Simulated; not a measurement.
# PSi, a composed functional: a self-consistent calculation at fixed positions

Program: an electronic-structure code (development build), plane waves with its own PAW datasets. The cell is a known structure type with other elements put in, at an estimated volume. It was generated, and needn't be a real material.

## Input

Lengths are in Å, energies in eV and positions fractional. Keys for the starting density, mixing and convergence are left out.

```yaml
crystal:
  lattice:
    - [0.0, 2.524231, 2.524231]
    - [2.524231, 0.0, 2.524231]
    - [2.524231, 2.524231, 0.0]
  atoms:
    - { symbol: P, position: [0.25, 0.25, 0.25] }
    - { symbol: Si, position: [0.0, 0.0, 0.0] }
kpoints:
  mp_grid: { grid: [6, 6, 6], shift: [0.0, 0.0, 0.0] }
magnetization:
  spin_polarized: false
scf:
  occupations: { method: fermi_dirac }
  lower_state_search: "off"
hamiltonian:
  pseudopotentials: { kind: paw }
  xc:
    exchange: { pbe: { weight: 1.0, kappa: 0.91, mu: 0.2654 } }
    correlation: pbesol
basis:
  ecutwfc: 420
```

## Result

- Free energy: -1412.5692 eV per cell, -706.2846 eV per atom (its zero depends on the PAW datasets)
- Energy extrapolated to zero smearing: -1412.5522 eV per cell
- Valence electrons: 9
- k-points at the start of the run: 16
- Spin: not polarised

Electrons near each atom are the smooth valence density's integral over a sphere (radii in Å: P 1.39, Si 1.40). The spheres may overlap, only waves up to 11 Å⁻¹ are summed, and the values aren't ionic charges.

| Atom | Electrons |
|---|---|
| P 1 | 5.20 |
| Si 2 | 4.05 |

Long-wave Fourier components of the smooth valence density, as the integral over the cell of the density times exp(-iG·r), in electrons:

| h k l | d, Å | Re | Im |
|---|---|---|---|
| 0 0 1 | 2.915 | 1.00 | -1.71 |
| 0 1 0 | 2.915 | 1.00 | -1.71 |
| 1 0 0 | 2.915 | 1.00 | -1.71 |
| 1 1 1 | 2.915 | 1.00 | 1.71 |
| 0 1 1 | 2.524 | -0.57 | 0.00 |
| 1 0 1 | 2.524 | -0.57 | 0.00 |
| 1 1 0 | 2.524 | -0.57 | 0.00 |
| 0 1 -1 | 1.785 | -0.03 | 0.00 |
| 1 0 -1 | 1.785 | -0.03 | 0.00 |
| 1 1 2 | 1.785 | -0.03 | 0.00 |
| 1 2 1 | 1.785 | -0.03 | 0.00 |
| 1 -1 0 | 1.785 | -0.03 | 0.00 |
| 2 1 1 | 1.785 | -0.03 | 0.00 |
| 0 1 2 | 1.522 | -0.25 | -0.25 |

This state isn't known to be the ground state.
